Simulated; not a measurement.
# BaPt, HSE06: a self-consistent calculation at fixed positions

Program: an electronic-structure code (development build), plane waves with its own PAW datasets. The cell is a known structure type with other elements put in, at an estimated volume. It was generated, and needn't be a real material.

## Input

Lengths are in Å, energies in eV and positions fractional. Keys for the starting density, mixing and convergence are left out.

```yaml
crystal:
  lattice:
    - [0.0, 3.180441, 3.180441]
    - [3.180441, 0.0, 3.180441]
    - [3.180441, 3.180441, 0.0]
  atoms:
    - { symbol: Ba, position: [0.0, 0.0, 0.0] }
    - { symbol: Pt, position: [0.5, 0.5, 0.5] }
kpoints:
  mp_grid: { grid: [3, 3, 3], shift: [0, 0, 0] }
magnetization:
  spin_polarized: false
scf:
  occupations: { method: methfessel_paxton, width: 0.0137 }
hamiltonian:
  pseudopotentials: { kind: paw }
  xc: hse06
basis:
  ecutwfc: 420
```

## Result

The hybrid ran on the mesh above. Its free energy and density were then corrected to a 5×5×5 mesh, by adding the change that a PBE run showed between the two meshes.

- Free energy: -18480.8993 eV per cell, -9240.4497 eV per atom (its zero depends on the PAW datasets)
- Valence electrons: 28
- k-points at the start of the run: 4
- Spin: not polarised

Electrons near each atom are the smooth valence density's integral over a sphere (radii in Å: Ba 1.40, Pt 1.40). The spheres may overlap, only waves up to 11 Å⁻¹ are summed, and the values aren't ionic charges.

| Atom | Electrons |
|---|---|
| Ba 1 | 7.39 |
| Pt 2 | 17.03 |

Long-wave Fourier components of the smooth valence density, as the integral over the cell of the density times exp(-iG·r), in electrons:

| h k l | d, Å | Re | Im |
|---|---|---|---|
| 0 1 0 | 3.672 | -8.23 | 0.00 |
| 1 0 0 | 3.672 | -8.23 | 0.00 |
| 1 1 1 | 3.672 | -8.23 | 0.00 |
| 0 0 1 | 3.672 | -8.23 | 0.00 |
| 0 1 1 | 3.180 | 15.4 | 0.00 |
| 1 0 1 | 3.180 | 15.4 | 0.00 |
| 1 1 0 | 3.180 | 15.4 | 0.00 |
| 1 1 2 | 2.249 | 9.36 | 0.00 |
| 1 2 1 | 2.249 | 9.36 | 0.00 |
| 1 -1 0 | 2.249 | 9.36 | 0.00 |
| 2 1 1 | 2.249 | 9.36 | 0.00 |
| 0 1 -1 | 2.249 | 9.36 | 0.00 |
| 1 0 -1 | 2.249 | 9.36 | 0.00 |
| 0 1 2 | 1.918 | -5.16 | 0.00 |

This state isn't known to be the ground state.
